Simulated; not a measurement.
# Lu6Sb2Cd, a composed functional: a self-consistent calculation at fixed positions

Program: an electronic-structure code (development build), plane waves with its own PAW datasets. The cell is a known structure type with other elements put in, at an estimated volume. It was generated, and needn't be a real material.

## Input

Lengths are in Å, energies in eV and positions fractional. Keys for the starting density, mixing and convergence are left out.

```yaml
crystal:
  lattice:
    - [8.224489, 0.0, 0.0]
    - [-4.112244, 7.122619, 0.0]
    - [0.0, 0.0, 4.23645]
  atoms:
    - { symbol: Lu, position: [0.608, 0.0, 0.5] }
    - { symbol: Lu, position: [0.392, 0.392, 0.5] }
    - { symbol: Lu, position: [0.0, 0.608, 0.5] }
    - { symbol: Sb, position: [0.3333, 0.6667, 0.0] }
    - { symbol: Sb, position: [0.6667, 0.3333, 0.0] }
    - { symbol: Lu, position: [0.236, 0.0, 0.0] }
    - { symbol: Lu, position: [0.764, 0.764, 0.0] }
    - { symbol: Lu, position: [0.0, 0.236, 0.0] }
    - { symbol: Cd, position: [0.0, 0.0, 0.5] }
kpoints:
  mp_grid: { grid: [3, 3, 4], shift: [0.0, 0.0, 0.5] }
magnetization:
  spin_polarized: false
scf:
  occupations: { method: cold, width: 0.2659 }
  lower_state_search: "off"
hamiltonian:
  pseudopotentials: { kind: paw }
  xc: { exchange: r2scan, correlation: pbe }
basis:
  ecutwfc: 500
```

## Result

- Free energy: -109718.6038 eV per cell, -12190.9560 eV per atom (its zero depends on the PAW datasets)
- Energy extrapolated to zero smearing: -109718.5929 eV per cell
- Valence electrons: 200
- k-points at the start of the run: 8
- Spin: not polarised

Electrons near each atom are the smooth valence density's integral over a sphere (radii in Å: Lu 1.40, Sb 1.40, Cd 1.40). The spheres may overlap, only waves up to 11 Å⁻¹ are summed, and the values aren't ionic charges.

| Atom | Electrons |
|---|---|
| Lu 1 | 22.69 |
| Lu 2 | 22.69 |
| Lu 3 | 22.69 |
| Sb 4 | 13.19 |
| Sb 5 | 13.19 |
| Lu 6 | 22.84 |
| Lu 7 | 22.84 |
| Lu 8 | 22.84 |
| Cd 9 | 19.14 |

Long-wave Fourier components of the smooth valence density, as its integral over the cell times exp(-iG·r), in electrons:

| h k l | d, Å | Re | Im |
|---|---|---|---|
| 0 1 0 | 7.123 | 19.4 | 0.00 |
| 1 0 0 | 7.123 | 19.4 | 0.00 |
| 1 -1 0 | 7.123 | 19.4 | 0.00 |
| 0 0 1 | 4.236 | 6.46 | 0.00 |
| 1 1 0 | 4.112 | -4.71 | 8.25 |
| 2 -1 0 | 4.112 | -4.71 | -8.25 |
| 1 -2 0 | 4.112 | -4.71 | 8.25 |
| 0 1 1 | 3.641 | 7.46 | 0.00 |
| 0 1 -1 | 3.641 | 7.46 | 0.00 |
| 1 0 1 | 3.641 | 7.46 | 0.00 |
| 1 0 -1 | 3.641 | 7.46 | 0.00 |
| 1 -1 1 | 3.641 | 7.45 | 0.00 |
| 1 -1 -1 | 3.641 | 7.45 | 0.00 |
| 0 2 0 | 3.561 | 13.2 | 0.00 |

This state isn't known to be the ground state.
